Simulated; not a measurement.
# Sb6SrPb, PBE: a self-consistent calculation at fixed positions

Program: an electronic-structure code (development build), plane waves with its own PAW datasets. The cell is a known structure type with other elements put in, at an estimated volume. It was generated, and needn't be a real material.

## Input

Lengths are in Å, energies in eV and positions fractional. Keys for the starting density, mixing and convergence are left out.

```yaml
crystal:
  lattice:
    - [6.060566, 0.0, 0.0]
    - [-0.720745, 6.017558, 0.0]
    - [-0.720745, -0.812225, 5.96249]
  atoms:
    - { symbol: Sb, position: [0.272, 0.272, 0.861] }
    - { symbol: Sb, position: [0.861, 0.272, 0.272] }
    - { symbol: Sb, position: [0.272, 0.861, 0.272] }
    - { symbol: Sb, position: [0.728, 0.728, 0.139] }
    - { symbol: Sb, position: [0.728, 0.139, 0.728] }
    - { symbol: Sb, position: [0.139, 0.728, 0.728] }
    - { symbol: Sr, position: [0.5, 0.5, 0.5] }
    - { symbol: Pb, position: [0.0, 0.0, 0.0] }
kpoints:
  mp_grid: { grid: [3, 3, 3], shift: [0.0, 0.0, 0.0] }
magnetization:
  spin_polarized: false
scf:
  occupations: { method: fermi_dirac, width: 0.021 }
  lower_state_search: "off"
hamiltonian:
  pseudopotentials: { kind: paw }
  xc: pbe
basis:
  ecutwfc: 420
```

## Result

- Free energy: -54347.4506 eV per cell, -6793.4313 eV per atom (its zero depends on the PAW datasets)
- Energy extrapolated to zero smearing: -54347.4453 eV per cell
- Valence electrons: 114
- k-points at the start of the run: 6
- Spin: not polarised

Electrons near each atom are the smooth valence density's integral over a sphere (radii in Å: Sb 1.40, Sr 1.40, Pb 1.40). The spheres may overlap, only waves up to 11 Å⁻¹ are summed, and the values aren't ionic charges.

| Atom | Electrons |
|---|---|
| Sb 1 | 13.24 |
| Sb 2 | 13.24 |
| Sb 3 | 13.24 |
| Sb 4 | 13.24 |
| Sb 5 | 13.24 |
| Sb 6 | 13.24 |
| Sr 7 | 8.18 |
| Pb 8 | 13.06 |

Long-wave Fourier components of the smooth valence density, as its integral over the cell times exp(-iG·r), in electrons:

| h k l | d, Å | Re | Im |
|---|---|---|---|
| 0 0 1 | 5.963 | 13.1 | 0.00 |
| 1 0 0 | 5.963 | 13.1 | 0.00 |
| 0 1 0 | 5.963 | 13.1 | 0.00 |
| 1 0 -1 | 4.533 | 0.86 | 0.00 |
| 0 1 -1 | 4.533 | 0.86 | 0.00 |
| 1 -1 0 | 4.533 | 0.86 | 0.00 |
| 0 1 1 | 3.958 | 23.6 | 0.00 |
| 1 0 1 | 3.958 | 23.6 | 0.00 |
| 1 1 0 | 3.958 | 23.6 | 0.00 |
| 1 1 -1 | 3.609 | 21.1 | 0.00 |
| 1 -1 1 | 3.609 | 21.1 | 0.00 |
| 1 -1 -1 | 3.609 | 21.1 | 0.00 |
| 1 1 1 | 3.055 | -41.7 | 0.00 |
| 0 0 2 | 2.981 | -25.1 | 0.00 |

This state isn't known to be the ground state.
